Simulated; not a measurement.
# WI6Hg2, PBEsol: a self-consistent calculation at fixed positions

Program: an electronic-structure code (development build), plane waves with its own PAW datasets. The cell is a known structure type with other elements put in, at an estimated volume. It was generated, and needn't be a real material.

## Input

Lengths are in Å, energies in eV and positions fractional. Keys for the starting density, mixing and convergence are left out.

```yaml
crystal:
  lattice:
    - [0.0, 5.42591024, 5.42591024]
    - [5.42591024, 0.0, 5.42591024]
    - [5.42591024, 5.42591024, 0.0]
  atoms:
    - { symbol: W, position: [0.0, 0.0, 0.0] }
    - { symbol: I, position: [0.76322, 0.23678, 0.23678] }
    - { symbol: I, position: [0.23678, 0.76322, 0.23678] }
    - { symbol: I, position: [0.23678, 0.76322, 0.76322] }
    - { symbol: I, position: [0.76322, 0.23678, 0.76322] }
    - { symbol: I, position: [0.23678, 0.23678, 0.76322] }
    - { symbol: I, position: [0.76322, 0.76322, 0.23678] }
    - { symbol: Hg, position: [0.25, 0.25, 0.25] }
    - { symbol: Hg, position: [0.75, 0.75, 0.75] }
kpoints:
  mp_grid: { grid: [3, 3, 3], shift: [0.0, 0.0, 0.0] }
magnetization:
  spin_polarized: false
scf:
  occupations: { method: fermi_dirac }
  lower_state_search: "off"
hamiltonian:
  pseudopotentials: { kind: paw }
  xc: pbesol
basis:
  ecutwfc: 420
```

## Result

- Free energy: -82185.5956 eV per cell, -9131.7328 eV per atom (its zero depends on the PAW datasets)
- Energy extrapolated to zero smearing: -82185.5359 eV per cell
- Valence electrons: 156
- k-points at the start of the run: 4
- Spin: not polarised

Electrons near each atom are the smooth valence density's integral over a sphere (radii in Å: W 1.40, I 1.40, Hg 1.40). The spheres may overlap, only waves up to 11 Å⁻¹ are summed, and the values aren't ionic charges.

| Atom | Electrons |
|---|---|
| W 1 | 12.63 |
| I 2 | 15.14 |
| I 3 | 15.14 |
| I 4 | 15.14 |
| I 5 | 15.14 |
| I 6 | 15.14 |
| I 7 | 15.14 |
| Hg 8 | 18.44 |
| Hg 9 | 18.44 |

Long-wave Fourier components of the smooth valence density, as its integral over the cell times exp(-iG·r), in electrons:

| h k l | d, Å | Re | Im |
|---|---|---|---|
| 0 1 0 | 6.265 | 19.2 | 0.00 |
| 1 0 0 | 6.265 | 19.2 | 0.00 |
| 1 1 1 | 6.265 | 19.2 | 0.00 |
| 0 0 1 | 6.265 | 19.2 | 0.00 |
| 0 1 1 | 5.426 | 5.61 | 0.00 |
| 1 0 1 | 5.426 | 5.61 | 0.00 |
| 1 1 0 | 5.426 | 5.61 | 0.00 |
| 1 1 2 | 3.837 | 15.2 | 0.00 |
| 1 -1 0 | 3.837 | 15.2 | 0.00 |
| 1 2 1 | 3.837 | 15.2 | 0.00 |
| 2 1 1 | 3.837 | 15.2 | 0.00 |
| 0 1 -1 | 3.837 | 15.2 | 0.00 |
| 1 0 -1 | 3.837 | 15.2 | 0.00 |
| 1 2 2 | 3.272 | 6.22 | 0.00 |

This state isn't known to be the ground state.
